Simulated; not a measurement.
# Ba2Zr2Be2F2, PBE: a self-consistent calculation at fixed positions

Program: an electronic-structure code (development build), plane waves with its own PAW datasets. The cell is a known structure type with other elements put in, at an estimated volume. It was generated, and needn't be a real material.

## Input

Lengths are in Å, energies in eV and positions fractional. Keys for the starting density, mixing and convergence are left out.

```yaml
crystal:
  lattice:
    - [4.077517, 0.0, 0.0]
    - [0.0, 4.077517, 0.0]
    - [0.0, 0.0, 9.272606]
  atoms:
    - { symbol: Ba, position: [0.25, 0.25, 0.33343] }
    - { symbol: Ba, position: [0.75, 0.75, 0.66657] }
    - { symbol: Zr, position: [0.25, 0.75, 0.0] }
    - { symbol: Zr, position: [0.75, 0.25, 0.0] }
    - { symbol: Be, position: [0.75, 0.75, 0.1444] }
    - { symbol: Be, position: [0.25, 0.25, 0.8556] }
    - { symbol: F, position: [0.25, 0.75, 0.5] }
    - { symbol: F, position: [0.75, 0.25, 0.5] }
kpoints:
  mp_grid: { grid: [5, 5, 2], shift: [0.0, 0.0, 0.0] }
magnetization:
  spin_polarized: false
scf:
  occupations: { method: gaussian, width: 0.2001 }
  lower_state_search: "off"
hamiltonian:
  pseudopotentials: { kind: paw }
  xc: pbe
basis:
  ecutwfc: 420
```

## Result

- Free energy: -22071.1901 eV per cell, -2758.8988 eV per atom (its zero depends on the PAW datasets)
- Energy extrapolated to zero smearing: -22071.1633 eV per cell
- Valence electrons: 62
- k-points at the start of the run: 12
- Spin: not polarised

Electrons near each atom are the smooth valence density's integral over a sphere (radii in Å: Ba 1.40, Zr 1.40, Be 1.31, F 0.96). The spheres may overlap, only waves up to 11 Å⁻¹ are summed, and the values aren't ionic charges.

| Atom | Electrons |
|---|---|
| Ba 1 | 7.44 |
| Ba 2 | 7.44 |
| Zr 3 | 10.44 |
| Zr 4 | 10.44 |
| Be 5 | 2.16 |
| Be 6 | 2.16 |
| F 7 | 6.73 |
| F 8 | 6.73 |

Long-wave Fourier components of the smooth valence density, as its integral over the cell times exp(-iG·r), in electrons:

| h k l | d, Å | Re | Im |
|---|---|---|---|
| 0 0 1 | 9.273 | 1.90 | 0.00 |
| 0 0 2 | 4.636 | 23.5 | 0.00 |
| 0 1 1 | 3.733 | -6.88 | 0.00 |
| 0 1 -1 | 3.733 | 6.88 | 0.00 |
| 1 0 1 | 3.733 | -6.88 | 0.00 |
| 1 0 -1 | 3.733 | 6.88 | 0.00 |
| 0 0 3 | 3.091 | 7.02 | 0.00 |
| 0 1 2 | 3.062 | 7.60 | 0.00 |
| 0 1 -2 | 3.062 | -7.60 | 0.00 |
| 1 0 2 | 3.062 | 7.60 | 0.00 |
| 1 0 -2 | 3.062 | -7.60 | 0.00 |
| 1 1 0 | 2.883 | 14.6 | 0.00 |
| 1 -1 0 | 2.883 | -14.6 | 0.00 |
| 1 1 1 | 2.753 | 2.40 | 0.00 |

This state isn't known to be the ground state.
